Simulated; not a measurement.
# Pd9La3, a composed functional: a self-consistent calculation at fixed positions

Program: an electronic-structure code (development build), plane waves with its own PAW datasets. The cell is a slab in vacuum. It was generated, and needn't be a real material.

## Input

Lengths are in Å, energies in eV and positions fractional. Keys for the starting density, mixing and convergence are left out.

```yaml
crystal:
  lattice:
    - [4.346702, 0.0, 0.0]
    - [-0.067081, -4.330245, 0.0]
    - [0.0, 0.0, 23.203236]
  atoms:
    - { symbol: Pd, position: [0.512724, 0.00732, 0.04666] }
    - { symbol: Pd, position: [0.4958, 0.99347, 0.223394] }
    - { symbol: Pd, position: [0.530912, 0.010399, 0.417429] }
    - { symbol: Pd, position: [0.014568, 0.519896, 0.056374] }
    - { symbol: Pd, position: [0.042302, 0.52822, 0.222273] }
    - { symbol: Pd, position: [0.027953, 0.499127, 0.415803] }
    - { symbol: Pd, position: [0.522719, 0.537053, 0.138393] }
    - { symbol: Pd, position: [0.480366, 0.458284, 0.329726] }
    - { symbol: Pd, position: [0.530028, 0.507944, 0.516731] }
    - { symbol: La, position: [0.016595, 0.003442, 0.135617] }
    - { symbol: La, position: [0.966513, 0.984769, 0.32678] }
    - { symbol: La, position: [0.003358, 0.061619, 0.523862] }
kpoints:
  mp_grid: { grid: [4, 4, 1], shift: [0.0, 0.5, 0.0] }
magnetization:
  spin_polarized: false
scf:
  occupations: { method: fermi_dirac, width: 0.132 }
  lower_state_search: "off"
hamiltonian:
  pseudopotentials: { kind: paw }
  xc: { exchange: slater, correlation: lyp }
basis:
  ecutwfc: 420
```

## Result

- Free energy: -79128.1740 eV per cell, -6594.0145 eV per atom (its zero depends on the PAW datasets)
- Energy extrapolated to zero smearing: -79127.9947 eV per cell
- Valence electrons: 195
- k-points at the start of the run: 8
- Spin: not polarised

Electrons near each atom are the smooth valence density's integral over a sphere (radii in Å: Pd 1.40, La 1.40). The spheres may overlap, only waves up to 11 Å⁻¹ are summed, and the values aren't ionic charges.

| Atom | Electrons |
|---|---|
| Pd 1 | 17.02 |
| Pd 2 | 17.16 |
| Pd 3 | 17.13 |
| Pd 4 | 17.12 |
| Pd 5 | 17.16 |
| Pd 6 | 17.12 |
| Pd 7 | 17.23 |
| Pd 8 | 17.16 |
| Pd 9 | 17.14 |
| La 10 | 8.39 |
| La 11 | 8.25 |
| La 12 | 8.14 |

Long-wave Fourier components of the smooth valence density, as its integral over the cell times exp(-iG·r), in electrons:

| h k l | d, Å | Re | Im |
|---|---|---|---|
| 0 0 1 | 23.203 | -14.3 | -108 |
| 0 0 2 | 11.602 | 19.6 | -13.2 |
| 0 0 3 | 7.734 | -18.1 | -34.1 |
| 0 0 4 | 5.801 | 6.17 | -8.32 |
| 0 0 5 | 4.641 | 6.99 | -14.4 |
| 1 0 0 | 4.346 | -24.4 | -0.50 |
| 0 1 0 | 4.330 | -23.6 | 1.66 |
| 1 0 1 | 4.272 | 3.00 | 9.43 |
| 1 0 -1 | 4.272 | 10.4 | -14.6 |
| 0 1 1 | 4.257 | 10.8 | 20.1 |
| 0 1 -1 | 4.257 | 4.86 | -4.76 |
| 1 0 2 | 4.070 | -2.39 | 7.31 |
| 1 0 -2 | 4.070 | -3.36 | 5.52 |
| 0 1 2 | 4.057 | 5.83 | 0.67 |

This state isn't known to be the ground state.
